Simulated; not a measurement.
# Ti2Pr2Al2, r2SCAN: a self-consistent calculation at fixed positions

Program: an electronic-structure code (development build), plane waves with its own PAW datasets. The cell is a known structure type with other elements put in, at an estimated volume. It was generated, and needn't be a real material.

## Input

Lengths are in Å, energies in eV and positions fractional. Keys for the starting density, mixing and convergence are left out.

```yaml
crystal:
  lattice:
    - [4.029473, 0.0, 0.0]
    - [0.0, 4.029473, 0.0]
    - [0.0, 0.0, 7.704642]
  atoms:
    - { symbol: Ti, position: [0.75, 0.25, 0.0] }
    - { symbol: Ti, position: [0.25, 0.75, 0.0] }
    - { symbol: Pr, position: [0.25, 0.25, 0.65] }
    - { symbol: Pr, position: [0.75, 0.75, 0.35] }
    - { symbol: Al, position: [0.25, 0.25, 0.222] }
    - { symbol: Al, position: [0.75, 0.75, 0.778] }
kpoints:
  mp_grid: { grid: [5, 5, 3], shift: [0.0, 0.0, 0.5] }
magnetization:
  spin_polarized: false
scf:
  occupations: { method: fermi_dirac, width: 0.0134 }
  lower_state_search: "off"
hamiltonian:
  pseudopotentials: { kind: paw }
  xc: r2scan
basis:
  ecutwfc: 500
```

## Result

- Free energy: -19984.5682 eV per cell, -3330.7614 eV per atom (its zero depends on the PAW datasets)
- Energy extrapolated to zero smearing: -19984.5616 eV per cell
- Valence electrons: 56
- k-points at the start of the run: 12
- Spin: not polarised

Electrons near each atom are the smooth valence density's integral over a sphere (radii in Å: Ti 1.40, Pr 1.40, Al 1.40). The spheres may overlap, only waves up to 11 Å⁻¹ are summed, and the values aren't ionic charges.

| Atom | Electrons |
|---|---|
| Ti 1 | 10.99 |
| Ti 2 | 10.99 |
| Pr 3 | 10.48 |
| Pr 4 | 10.48 |
| Al 5 | 2.45 |
| Al 6 | 2.45 |

Long-wave Fourier components of the smooth valence density, as its integral over the cell times exp(-iG·r), in electrons:

| h k l | d, Å | Re | Im |
|---|---|---|---|
| 0 0 1 | 7.705 | 9.70 | 0.00 |
| 0 0 2 | 3.852 | 10.3 | 0.00 |
| 0 1 1 | 3.571 | 9.28 | 0.00 |
| 0 1 -1 | 3.571 | -9.28 | 0.00 |
| 1 0 1 | 3.571 | 9.28 | 0.00 |
| 1 0 -1 | 3.571 | -9.28 | 0.00 |
| 1 1 0 | 2.849 | 2.80 | 0.00 |
| 1 -1 0 | 2.849 | -2.80 | 0.00 |
| 0 1 2 | 2.784 | -9.59 | 0.00 |
| 0 1 -2 | 2.784 | 9.59 | 0.00 |
| 1 0 2 | 2.784 | -9.59 | 0.00 |
| 1 0 -2 | 2.784 | 9.59 | 0.00 |
| 1 1 1 | 2.672 | 18.4 | 0.00 |
| 1 1 -1 | 2.672 | 18.4 | 0.00 |

This state isn't known to be the ground state.
